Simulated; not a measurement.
# Ru2MnSn, r2SCAN: a self-consistent calculation at fixed positions

Program: an electronic-structure code (development build), plane waves with its own PAW datasets. The cell is a crystal's, with a point defect. It was generated, and needn't be a real material.

## Input

Lengths are in Å, energies in eV and positions fractional. Keys for the starting density, mixing and convergence are left out.

```yaml
crystal:
  lattice:
    - [-0.050002, 3.196164, 3.280328]
    - [3.140736, 0.014474, 3.215852]
    - [3.202517, 3.193469, -0.047307]
  atoms:
    - { symbol: Ru, position: [0.224411, 0.257971, 0.237519] }
    - { symbol: Mn, position: [0.787074, 0.718509, 0.761325] }
    - { symbol: Ru, position: [0.98504, 0.013543, 0.019149] }
    - { symbol: Sn, position: [0.505988, 0.478544, 0.512466] }
kpoints:
  mp_grid: { grid: [5, 5, 5], shift: [0.5, 0.5, 0.0] }
magnetization:
  spin_polarized: false
scf:
  occupations: { method: fermi_dirac }
  lower_state_search: "off"
hamiltonian:
  pseudopotentials: { kind: paw }
  xc: r2scan
basis:
  ecutwfc: 500
```

## Result

- Free energy: -21721.3833 eV per cell, -5430.3458 eV per atom (its zero depends on the PAW datasets)
- Energy extrapolated to zero smearing: -21721.2766 eV per cell
- Valence electrons: 61
- k-points at the start of the run: 63
- Spin: not polarised

Electrons near each atom are the smooth valence density's integral over a sphere (radii in Å: Ru 1.40, Mn 1.40, Sn 1.40). The spheres may overlap, only waves up to 11 Å⁻¹ are summed, and the values aren't ionic charges.

| Atom | Electrons |
|---|---|
| Ru 1 | 15.08 |
| Mn 2 | 14.39 |
| Ru 3 | 14.98 |
| Sn 4 | 12.37 |

Long-wave Fourier components of the smooth valence density, as the integral over the cell of the density times exp(-iG·r), in electrons:

| h k l | d, Å | Re | Im |
|---|---|---|---|
| 1 0 0 | 3.760 | 6.35 | 1.52 |
| 0 0 1 | 3.756 | 3.50 | -0.37 |
| 1 1 1 | 3.684 | -1.66 | -1.85 |
| 0 1 0 | 3.662 | -1.03 | -2.15 |
| 1 1 0 | 3.270 | -2.19 | 0.18 |
| 0 1 1 | 3.195 | -2.37 | -3.29 |
| 1 0 1 | 3.188 | -1.48 | -0.44 |
| 1 0 -1 | 2.326 | 29.0 | 0.99 |
| 2 1 1 | 2.289 | 27.8 | -0.65 |
| 0 1 -1 | 2.276 | 28.1 | 2.89 |
| 1 1 2 | 2.261 | 27.8 | -1.60 |
| 1 -1 0 | 2.252 | 27.1 | -1.86 |
| 1 2 1 | 2.247 | 27.8 | 1.30 |
| 2 1 0 | 1.984 | -3.02 | -1.43 |

This state isn't known to be the ground state. Spin polarisation was switched off, and a magnetic state may lie much lower.
